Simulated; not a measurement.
# P8Sr4Pd4, a composed functional: a self-consistent calculation at fixed positions

Program: an electronic-structure code (development build), plane waves with its own PAW datasets. The cell is a known structure type with other elements put in, then strained and with its atoms displaced. It was generated, and needn't be a real material.

## Input

Lengths are in Å, energies in eV and positions fractional. Keys for the starting density, mixing and convergence are left out.

```yaml
crystal:
  lattice:
    - [4.314547, -0.003638, -0.007813]
    - [2.172783, -9.17634, -4.212189]
    - [0.015455, 0.041898, -8.507174]
  atoms:
    - { symbol: P, position: [0.977396, 0.909304, 0.422387] }
    - { symbol: P, position: [0.031461, 0.929042, 0.884786] }
    - { symbol: P, position: [0.019182, 0.109352, 0.094606] }
    - { symbol: P, position: [0.892356, 0.102916, 0.578899] }
    - { symbol: Sr, position: [0.40663, 0.254573, 0.231507] }
    - { symbol: Sr, position: [0.347954, 0.224635, 0.763778] }
    - { symbol: Sr, position: [0.71211, 0.76889, 0.257432] }
    - { symbol: Sr, position: [0.623589, 0.776355, 0.785814] }
    - { symbol: P, position: [0.777814, 0.498173, 0.100092] }
    - { symbol: P, position: [0.837798, 0.468092, 0.670642] }
    - { symbol: P, position: [0.213712, 0.494586, 0.387637] }
    - { symbol: P, position: [0.236174, 0.500291, 0.863876] }
    - { symbol: Pd, position: [0.178248, 0.673216, 0.040239], spin: 1.0 }
    - { symbol: Pd, position: [0.20052, 0.637018, 0.535738], spin: 1.0 }
    - { symbol: Pd, position: [0.897413, 0.351666, 0.454254], spin: 1.0 }
    - { symbol: Pd, position: [0.815374, 0.354878, 0.934145], spin: 1.0 }
kpoints:
  mp_grid: { grid: [4, 2, 3], shift: [0.0, 0.5, 0.0] }
magnetization:
  spin_polarized: true
scf:
  occupations: { method: methfessel_paxton, width: 0.1275 }
hamiltonian:
  pseudopotentials: { kind: paw }
  xc: { exchange: { b88: 0.77, slater: 0.23 }, correlation: lyp }
basis:
  ecutwfc: 420
```

## Result

- Free energy: -47846.5671 eV per cell, -2990.4104 eV per atom (its zero depends on the PAW datasets)
- Energy extrapolated to zero smearing: -47846.5645 eV per cell
- Valence electrons: 152
- k-points at the start of the run: 12
- Spin: collinear, with every site's spin moment under 0.01 μB

Electrons near each atom are the smooth valence density's integral over a sphere (radii in Å: P 1.39, Sr 1.40, Pd 1.40). The spheres may overlap, only waves up to 11 Å⁻¹ are summed, and the values aren't ionic charges.

| Atom | Electrons |
|---|---|
| P 1 | 4.25 |
| P 2 | 4.46 |
| P 3 | 4.41 |
| P 4 | 4.39 |
| Sr 5 | 8.11 |
| Sr 6 | 8.15 |
| Sr 7 | 8.12 |
| Sr 8 | 8.13 |
| P 9 | 4.48 |
| P 10 | 5.00 |
| P 11 | 4.91 |
| P 12 | 4.53 |
| Pd 13 | 17.41 |
| Pd 14 | 17.50 |
| Pd 15 | 17.65 |
| Pd 16 | 17.92 |

Long-wave Fourier components of the smooth valence density, as its integral over the cell times exp(-iG·r), in electrons:

| h k l | d, Å | Re | Im |
|---|---|---|---|
| 0 1 0 | 9.195 | -38.9 | -1.47 |
| 0 0 1 | 7.750 | 2.61 | 3.46 |
| 0 1 1 | 7.692 | 4.89 | 1.60 |
| 0 1 -1 | 4.997 | -0.38 | 2.89 |
| 0 2 1 | 4.950 | -8.19 | 4.83 |
| 0 2 0 | 4.598 | -27.3 | 4.42 |
| 0 1 2 | 4.253 | -10.1 | 0.77 |
| 1 1 0 | 4.202 | 9.80 | 1.36 |
| 1 0 0 | 4.199 | 26.7 | -2.02 |
| 0 0 2 | 3.875 | 26.1 | 8.49 |
| 1 1 1 | 3.854 | 10.9 | -0.50 |
| 0 2 2 | 3.846 | -28.1 | -5.50 |
| 1 0 -1 | 3.842 | -5.93 | 5.00 |
| 1 0 1 | 3.558 | -6.00 | 1.10 |

This state isn't known to be the ground state.
